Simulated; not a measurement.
# CEr3Tm, PBE: a self-consistent calculation at fixed positions

Program: an electronic-structure code (development build), plane waves with its own PAW datasets. The cell is a known structure type with other elements put in, then strained and with its atoms displaced. It was generated, and needn't be a real material.

## Input

Lengths are in Å, energies in eV and positions fractional. Keys for the starting density, mixing and convergence are left out.

```yaml
crystal:
  lattice:
    - [4.959436, -0.06974, -0.089097]
    - [-0.06974, 4.834826, 0.010479]
    - [-0.089097, 0.010479, 4.844279]
  atoms:
    - { symbol: C, position: [0.491147, 0.507969, 0.47771] }
    - { symbol: Er, position: [0.463031, 0.462764, 0.962534] }
    - { symbol: Er, position: [0.993794, 0.495488, 0.485235] }
    - { symbol: Er, position: [0.514218, 0.005356, 0.49599] }
    - { symbol: Tm, position: [0.958264, 0.974667, 0.964437] }
kpoints:
  mp_grid: { grid: [4, 4, 4], shift: [0.5, 0.5, 0.5] }
magnetization:
  spin_polarized: false
scf:
  occupations: { method: fermi_dirac }
  lower_state_search: "off"
hamiltonian:
  pseudopotentials: { kind: paw }
  xc: pbe
basis:
  ecutwfc: 420
```

## Result

- Free energy: -49420.1287 eV per cell, -9884.0257 eV per atom (its zero depends on the PAW datasets)
- Energy extrapolated to zero smearing: -49419.2151 eV per cell
- Valence electrons: 93
- k-points at the start of the run: 32
- Spin: not polarised

Electrons near each atom are the smooth valence density's integral over a sphere (radii in Å: C 1.06, Er 1.40, Tm 1.40). The spheres may overlap, only waves up to 11 Å⁻¹ are summed, and the values aren't ionic charges.

| Atom | Electrons |
|---|---|
| C 1 | 3.67 |
| Er 2 | 20.16 |
| Er 3 | 20.13 |
| Er 4 | 20.18 |
| Tm 5 | 20.96 |

Long-wave Fourier components of the smooth valence density, as its integral over the cell times exp(-iG·r), in electrons:

| h k l | d, Å | Re | Im |
|---|---|---|---|
| 1 0 0 | 4.955 | -2.50 | 2.99 |
| 0 0 1 | 4.842 | -3.22 | 5.97 |
| 0 1 0 | 4.833 | -2.09 | -2.14 |
| 1 0 -1 | 3.528 | 3.92 | -0.48 |
| 1 -1 0 | 3.510 | 3.92 | 2.76 |
| 0 1 1 | 3.427 | 4.32 | 1.47 |
| 0 1 -1 | 3.415 | 3.86 | -1.68 |
| 1 1 0 | 3.412 | 0.98 | 14.8 |
| 1 0 1 | 3.402 | 3.73 | -1.71 |
| 1 -1 -1 | 2.881 | 54.9 | -7.39 |
| 1 1 -1 | 2.819 | 53.9 | 4.05 |
| 1 -1 1 | 2.804 | 53.3 | 8.53 |
| 1 1 1 | 2.760 | 47.5 | 18.4 |
| 2 0 0 | 2.478 | 50.4 | 11.6 |

This state isn't known to be the ground state.
